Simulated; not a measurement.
# Li2B2H8, a composed functional: a self-consistent calculation at fixed positions

Program: an electronic-structure code (development build), plane waves with its own PAW datasets. The cell is a slab in vacuum. It was generated, and needn't be a real material.

## Input

Lengths are in Å, energies in eV and positions fractional. Keys for the starting density, mixing and convergence are left out.

```yaml
crystal:
  lattice:
    - [4.416171, 0.0, 0.0]
    - [-2.165628, -3.814348, 0.0]
    - [0.0, 0.0, 23.55617273]
  atoms:
    - { symbol: Li, position: [0.658542, 0.33726, 0.48971085] }
    - { symbol: Li, position: [0.317938, 0.648374, 0.6391604] }
    - { symbol: B, position: [0.664372, 0.327503, 0.3608396] }
    - { symbol: B, position: [0.338776, 0.670041, 0.5095196] }
    - { symbol: H, position: [0.682165, 0.348567, 0.61428784] }
    - { symbol: H, position: [0.344495, 0.680559, 0.46381828] }
    - { symbol: H, position: [0.791705, 0.20522, 0.37708874] }
    - { symbol: H, position: [0.210561, 0.403186, 0.52613712] }
    - { symbol: H, position: [0.414268, 0.211748, 0.37613431] }
    - { symbol: H, position: [0.235849, 0.806665, 0.52896624] }
    - { symbol: H, position: [0.789583, 0.592733, 0.37709712] }
    - { symbol: H, position: [0.591476, 0.796031, 0.52814506] }
kpoints:
  mp_grid: { grid: [5, 5, 1], shift: [0.5, 0.0, 0.0] }
magnetization:
  spin_polarized: false
scf:
  occupations: { method: methfessel_paxton, width: 0.015 }
  lower_state_search: "off"
hamiltonian:
  pseudopotentials: { kind: paw }
  xc:
    exchange: { pbe: { weight: 1.0, kappa: 1.178, mu: 0.2222 } }
    correlation: { pbe: { weight: 1.0, beta: 0.0582 } }
efield:
  axis: 3
  dipole_correction: true
  amplitude: -0.249
basis:
  ecutwfc: 420
```

## Result

- Free energy: -848.9154 eV per cell, -70.7429 eV per atom (its zero depends on the PAW datasets)
- Energy extrapolated to zero smearing: -848.9153 eV per cell
- Valence electrons: 20
- k-points at the start of the run: 13
- Spin: not polarised

Electrons near each atom are the smooth valence density's integral over a sphere (radii in Å: Li 1.40, B 1.15, H 0.66). The spheres may overlap, only waves up to 11 Å⁻¹ are summed, and the values aren't ionic charges.

| Atom | Electrons |
|---|---|
| Li 1 | 2.28 |
| Li 2 | 2.16 |
| B 3 | 3.67 |
| B 4 | 4.37 |
| H 5 | 0.56 |
| H 6 | 0.88 |
| H 7 | 0.95 |
| H 8 | 0.87 |
| H 9 | 0.94 |
| H 10 | 0.94 |
| H 11 | 0.89 |
| H 12 | 0.90 |

Long-wave Fourier components of the smooth valence density, as its integral over the cell times exp(-iG·r), in electrons:

| h k l | d, Å | Re | Im |
|---|---|---|---|
| 0 0 1 | 23.556 | -16.6 | -1.09 |
| 0 0 2 | 11.778 | 8.66 | 1.33 |
| 0 0 3 | 7.852 | -1.44 | -0.40 |
| 0 0 4 | 5.889 | -0.95 | -1.23 |
| 0 0 5 | 4.711 | -1.87 | 2.64 |
| 0 0 6 | 3.926 | 6.77 | -3.08 |
| 1 0 0 | 3.840 | -5.39 | -0.18 |
| 0 1 0 | 3.814 | -5.28 | 0.11 |
| 1 -1 0 | 3.804 | -4.96 | 0.18 |
| 1 0 1 | 3.790 | 7.41 | 0.61 |
| 1 0 -1 | 3.790 | 1.72 | 0.58 |
| 0 1 1 | 3.765 | 1.58 | -0.99 |
| 0 1 -1 | 3.765 | 7.09 | -0.14 |
| 1 -1 1 | 3.755 | 1.30 | -0.80 |

This state isn't known to be the ground state.
